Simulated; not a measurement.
# BInSc3SeTl2O2, a composed functional: a self-consistent calculation at fixed positions

Program: an electronic-structure code (development build), plane waves with its own PAW datasets. The cell is a stack of two films. It was generated, and needn't be a real material.

## Input

Lengths are in Å, energies in eV and positions fractional. Keys for the starting density, mixing and convergence are left out.

```yaml
crystal:
  lattice:
    - [4.225014, 0.193239, 0.061769]
    - [0.193239, 4.155671, 0.025089]
    - [0.166155, 0.067488, 10.948399]
  atoms:
    - { symbol: B, position: [0.900054, 0.223443, 0.119125] }
    - { symbol: In, position: [0.402073, 0.742411, 0.350349] }
    - { symbol: Sc, position: [0.878246, 0.23842, 0.358764] }
    - { symbol: Sc, position: [0.402627, 0.231688, 0.118479] }
    - { symbol: Sc, position: [0.884661, 0.729597, 0.11165] }
    - { symbol: Se, position: [0.000868, 0.30547, 0.595281] }
    - { symbol: Tl, position: [0.491887, 0.796304, 0.722683] }
    - { symbol: Tl, position: [0.974168, 0.294579, 0.908224] }
    - { symbol: O, position: [0.473438, 0.301493, 0.58699] }
    - { symbol: O, position: [0.996346, 0.785243, 0.598109] }
kpoints:
  mp_grid: { grid: [4, 4, 2], shift: [0.5, 0.0, 0.0] }
magnetization:
  spin_polarized: false
scf:
  occupations: { method: fermi_dirac }
  lower_state_search: "off"
hamiltonian:
  pseudopotentials: { kind: paw }
  xc:
    exchange: { pbe: { weight: 1.0, kappa: 0.487, mu: 0.2124 } }
    correlation: pbesol
basis:
  ecutwfc: 420
```

## Result

- Free energy: -41601.1439 eV per cell, -4160.1144 eV per atom (its zero depends on the PAW datasets)
- Energy extrapolated to zero smearing: -41601.0100 eV per cell
- Valence electrons: 103
- k-points at the start of the run: 16
- Spin: not polarised

Electrons near each atom are the smooth valence density's integral over a sphere (radii in Å: B 1.15, In 1.40, Sc 1.40, Se 1.40, Tl 1.40, O 0.95). The spheres may overlap, only waves up to 11 Å⁻¹ are summed, and the values aren't ionic charges.

| Atom | Electrons |
|---|---|
| B 1 | 3.27 |
| In 2 | 11.56 |
| Sc 3 | 9.55 |
| Sc 4 | 10.01 |
| Sc 5 | 10.06 |
| Se 6 | 15.14 |
| Tl 7 | 11.22 |
| Tl 8 | 11.36 |
| O 9 | 5.54 |
| O 10 | 5.57 |

Long-wave Fourier components of the smooth valence density, as its integral over the cell times exp(-iG·r), in electrons:

| h k l | d, Å | Re | Im |
|---|---|---|---|
| 0 0 1 | 10.944 | -10.5 | 0.11 |
| 0 0 2 | 5.472 | 0.97 | -18.3 |
| 1 0 0 | 4.210 | 11.9 | 2.19 |
| 0 1 0 | 4.142 | -4.38 | -12.4 |
| 1 0 1 | 3.968 | 1.66 | 7.87 |
| 1 0 -1 | 3.892 | -0.48 | -1.34 |
| 0 1 1 | 3.887 | 3.85 | -2.35 |
| 0 1 -1 | 3.861 | -0.79 | 1.05 |
| 0 0 3 | 3.648 | 12.2 | 2.31 |
| 1 0 2 | 3.385 | 15.3 | -2.53 |
| 0 1 2 | 3.319 | -8.27 | -13.8 |
| 1 0 -2 | 3.291 | 15.6 | 5.51 |
| 0 1 -2 | 3.287 | -1.20 | -16.0 |
| 1 1 0 | 3.098 | -3.22 | -17.9 |

This state isn't known to be the ground state.
